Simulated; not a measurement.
# V4Hf2, r2SCAN +U with spin-orbit coupling: a self-consistent calculation at fixed positions

Program: an electronic-structure code (development build), plane waves with its own PAW datasets. The cell is a crystal's, with a point defect. It was generated, and needn't be a real material.

## Input

Lengths are in Å, energies in eV and positions fractional. Keys for the starting density, mixing and convergence are left out.

```yaml
crystal:
  lattice:
    - [-0.000345, 3.723955, 3.724639]
    - [3.723986, -6.7e-05, 3.72436]
    - [3.723786, 3.723477, 0.000133]
  atoms:
    - { symbol: V, position: [0.010524, 0.985979, 0.000316], spin: 2, spin_axis: [-0.89355, 0.19713, -0.40336] }
    - { symbol: Hf, position: [0.286857, 0.275491, 0.219562] }
    - { symbol: V, position: [0.581821, 0.661477, 0.624594], spin: 2, spin_axis: [-0.89355, 0.19713, -0.40336] }
    - { symbol: V, position: [0.129573, 0.6154, 0.640715], spin: 2, spin_axis: [-0.89355, 0.19713, -0.40336] }
    - { symbol: Hf, position: [0.620759, 0.614942, 0.128599] }
    - { symbol: V, position: [0.633181, 0.155076, 0.606854], spin: 2, spin_axis: [-0.89355, 0.19713, -0.40336] }
kpoints:
  mp_grid: { grid: [4, 4, 4], shift: [0.0, 0.0, 0.0] }
magnetization:
  noncollinear: true
  spin_orbit: true
scf:
  occupations: { method: fermi_dirac }
hamiltonian:
  pseudopotentials: { kind: paw_fr }
  xc: r2scan
  hubbard:
    projectors: all-electron-ortho-atomic
    sites: [{ species: V, l: d, u_eff: 4.41 }]
basis:
  ecutwfc: 500
```

## Result

- Free energy: -43064.8388 eV per cell, -7177.4731 eV per atom (its zero depends on the PAW datasets)
- Energy extrapolated to zero smearing: -43064.7768 eV per cell
- Valence electrons: 104
- k-points at the start of the run: 64
- Spin: spinor wavefunctions
- Total spin moment of the cell: about (0.1, 0.0, 0.1) μB

Electrons near each atom are the smooth valence density's integral over a sphere (radii in Å: V 1.40, Hf 1.40). The spheres may overlap, only waves up to 11 Å⁻¹ are summed, and the values aren't ionic charges. The spin moments are the program's own, under a smooth weight round each atom that overlaps its neighbours', so an atom can show some of a neighbour's spin and they needn't add up to the total.

| Atom | Electrons | Spin moment (x, y, z), μB |
|---|---|---|
| V 1 | 11.94 | -2.33, 0.51, -1.05 |
| Hf 2 | 24.02 | 0.10, -0.02, 0.04 |
| V 3 | 12.45 | 2.28, -0.51, 1.03 |
| V 4 | 12.45 | -2.30, 0.51, -1.04 |
| Hf 5 | 24.49 | 0.11, -0.02, 0.05 |
| V 6 | 12.44 | 2.35, -0.52, 1.06 |

Eigenvalues of the Hubbard occupation matrices (spin and orbital together):

- V 1 3d: 0.03 0.03 0.04 0.04 0.05 0.12 0.74 0.80 0.89 0.92
- V 3 3d: 0.04 0.06 0.07 0.08 0.11 0.29 0.72 0.78 0.87 0.89
- V 4 3d: 0.04 0.05 0.06 0.08 0.09 0.51 0.65 0.75 0.87 0.91
- V 6 3d: 0.03 0.05 0.06 0.09 0.10 0.37 0.74 0.75 0.87 0.89

Long-wave Fourier components of the smooth valence density, as its integral over the cell times exp(-iG·r), in electrons:

| h k l | d, Å | Re | Im |
|---|---|---|---|
| 1 0 0 | 4.301 | -18.7 | -1.44 |
| 0 1 0 | 4.300 | -16.3 | 1.20 |
| 1 1 1 | 4.300 | -8.36 | -0.61 |
| 0 0 1 | 4.300 | 6.88 | -14.2 |
| 1 1 0 | 3.724 | -4.37 | -2.48 |
| 0 1 1 | 3.724 | -12.7 | 10.5 |
| 1 0 1 | 3.724 | -5.69 | 10.6 |
| 1 0 -1 | 2.634 | 13.3 | -7.46 |
| 2 1 1 | 2.634 | 30.4 | -8.39 |
| 1 -1 0 | 2.633 | 30.7 | 0.46 |
| 1 2 1 | 2.633 | 30.8 | 1.04 |
| 0 1 -1 | 2.633 | 14.3 | -4.37 |
| 1 1 2 | 2.633 | 15.2 | -2.40 |
| 2 1 0 | 2.246 | 24.8 | 29.0 |

This state isn't known to be the ground state.
